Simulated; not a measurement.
# Pr2O6Co2, PBE: a self-consistent calculation at fixed positions

Program: an electronic-structure code (development build), plane waves with its own PAW datasets. The cell matches entry 4124853 of the Crystallography Open Database, at 1.035 times its volume per atom.

## Input

Lengths are in Å, energies in eV and positions fractional. Keys for the starting density, mixing and convergence are left out.

```yaml
crystal:
  lattice:
    - [3.8232995, 0.0, 3.8232995]
    - [0.0, 3.8232995, 0.0]
    - [3.8232995, 0.0, -3.8232995]
  atoms:
    - { symbol: Pr, position: [0.0, 0.0, 0.0] }
    - { symbol: Pr, position: [0.5, 0.0, 0.5] }
    - { symbol: O, position: [0.25, 0.5, 0.25] }
    - { symbol: O, position: [0.75, 0.5, 0.75] }
    - { symbol: O, position: [0.25, 0.5, 0.75] }
    - { symbol: O, position: [0.75, 0.5, 0.25] }
    - { symbol: O, position: [0.0, 0.0, 0.5] }
    - { symbol: O, position: [0.5, 0.0, 0.0] }
    - { symbol: Co, position: [0.0, 0.5, 0.5] }
    - { symbol: Co, position: [0.5, 0.5, 0.0] }
  symmetry: { detect: false, time_reversal: true }
kpoints:
  mp_grid: { grid: [4, 5, 4], shift: [0.0, 0.0, 0.0] }
magnetization:
  spin_polarized: true
scf:
  occupations: { method: fermi_dirac }
  lower_state_search: "off"
hamiltonian:
  pseudopotentials: { kind: paw }
  xc: pbe
basis:
  ecutwfc: 420
```

## Result

- Free energy: -27532.4478 eV per cell, -2753.2448 eV per atom (its zero depends on the PAW datasets)
- Energy extrapolated to zero smearing: -27532.1737 eV per cell
- Valence electrons: 96
- k-points at the start of the run: 42
- Spin: collinear
- Total spin moment of the cell: about -1.1 μB

Electrons near each atom are the smooth valence density's integral over a sphere (radii in Å: Pr 1.40, O 0.95, Co 1.39). The spheres may overlap, only waves up to 11 Å⁻¹ are summed, and the values aren't ionic charges. The spin moments are the program's own, from other spheres that don't overlap.

| Atom | Electrons | Spin moment, μB |
|---|---|---|
| Pr 1 | 10.30 | -1.93 |
| Pr 2 | 10.30 | -1.92 |
| O 3 | 5.68 | 0.06 |
| O 4 | 5.68 | 0.06 |
| O 5 | 5.68 | 0.06 |
| O 6 | 5.68 | 0.06 |
| O 7 | 5.68 | 0.04 |
| O 8 | 5.68 | 0.04 |
| Co 9 | 17.85 | 1.22 |
| Co 10 | 17.85 | 1.22 |

Long-wave Fourier components of the smooth valence density, as the integral over the cell of the density times exp(-iG·r), in electrons:

| h k l | d, Å | Re | Im |
|---|---|---|---|
| 0 1 0 | 3.823 | -22.8 | 0.00 |
| 1 0 1 | 3.823 | -22.8 | 0.00 |
| 1 0 -1 | 3.823 | -22.8 | 0.00 |
| 0 0 2 | 2.704 | 24.7 | 0.00 |
| 1 1 1 | 2.704 | 24.7 | 0.00 |
| 1 1 -1 | 2.704 | 24.7 | 0.00 |
| 1 -1 1 | 2.704 | 24.7 | 0.00 |
| 1 -1 -1 | 2.704 | 24.7 | 0.00 |
| 2 0 0 | 2.704 | 24.7 | 0.00 |
| 0 1 2 | 2.207 | 6.27 | 0.00 |
| 0 1 -2 | 2.207 | 6.27 | 0.00 |
| 2 1 0 | 2.207 | 6.27 | 0.00 |
| 2 -1 0 | 2.207 | 6.27 | 0.00 |
| 0 2 0 | 1.912 | 39.4 | 0.00 |

This state isn't known to be the ground state. An open f shell has many self-consistent states, and a run often ends in a higher one.
